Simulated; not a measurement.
# TmS2Rb, PBE +U: a self-consistent calculation at fixed positions

Program: an electronic-structure code (development build), plane waves with its own PAW datasets. The cell is strained, with displaced atoms. It was generated, and needn't be a real material.

## Input

Lengths are in Å, energies in eV and positions fractional. Keys for the starting density, mixing and convergence are left out.

```yaml
crystal:
  lattice:
    - [2.010608, 3.458843, 0.008208]
    - [-1.961959, 3.430755, 0.061862]
    - [-2.079779, 1.210829, 7.649184]
  atoms:
    - { symbol: Tm, position: [0.483111, 0.013407, 0.507298], spin: 2.0 }
    - { symbol: S, position: [0.235329, 0.534457, 0.701588], spin: 0.0 }
    - { symbol: S, position: [0.760653, 0.464279, 0.312352], spin: 0.0 }
    - { symbol: Rb, position: [0.989376, 0.015713, 0.002086], spin: 0.0 }
kpoints:
  mp_grid: { grid: [5, 6, 3], shift: [0.0, 0.0, 0.0] }
magnetization:
  spin_polarized: true
scf:
  occupations: { method: fermi_dirac }
hamiltonian:
  pseudopotentials: { kind: paw }
  xc: pbe
  hubbard:
    projectors: all-electron-ortho-atomic
    sites: [{ species: Tm, l: f, u: 3.45, j: 0.54 }]
    double_counting: amf
basis:
  ecutwfc: 420
```

## Result

- Free energy: -17991.6213 eV per cell, -4497.9053 eV per atom (its zero depends on the PAW datasets)
- Energy extrapolated to zero smearing: -17991.6179 eV per cell
- Valence electrons: 44
- k-points at the start of the run: 46
- Spin: collinear
- Total spin moment of the cell: about 0.0 μB

Electrons near each atom are the smooth valence density's integral over a sphere (radii in Å: Tm 1.40, S 1.32, Rb 1.40). The spheres may overlap, only waves up to 11 Å⁻¹ are summed, and the values aren't ionic charges. The spin moments are the program's own, from other spheres that don't overlap.

| Atom | Electrons | Spin moment, μB |
|---|---|---|
| Tm 1 | 20.66 | -0.02 |
| S 2 | 5.41 | 0.01 |
| S 3 | 5.40 | 0.01 |
| Rb 4 | 7.50 | 0.00 |

Eigenvalues of the Hubbard occupation matrices (spin up; spin down):

- Tm 1 4f: 0.03 1.00 1.00 1.00 1.00 1.00 1.00; 0.05 1.00 1.00 1.00 1.00 1.00 1.00

Long-wave Fourier components of the smooth valence density, as its integral over the cell times exp(-iG·r), in electrons:

| h k l | d, Å | Re | Im |
|---|---|---|---|
| 0 0 1 | 7.607 | -17.2 | 1.03 |
| 0 0 2 | 3.804 | 17.0 | -1.24 |
| 1 0 0 | 3.416 | -11.2 | -1.44 |
| 0 1 1 | 3.398 | -10.8 | 1.58 |
| 1 1 0 | 3.395 | -10.8 | -0.50 |
| 1 0 -1 | 3.325 | 14.8 | 2.53 |
| 1 1 1 | 3.316 | 14.9 | -0.44 |
| 0 1 0 | 3.245 | 14.8 | -1.85 |
| 0 1 2 | 2.977 | 24.1 | -3.62 |
| 1 0 1 | 2.943 | 24.2 | 0.99 |
| 1 1 -1 | 2.922 | 23.9 | 1.24 |
| 1 1 2 | 2.777 | -8.64 | 0.64 |
| 1 0 -2 | 2.776 | -8.16 | -2.31 |
| 0 1 -1 | 2.693 | -8.66 | 0.38 |

This state isn't known to be the ground state. An open f shell has many self-consistent states, and a run often ends in a higher one.
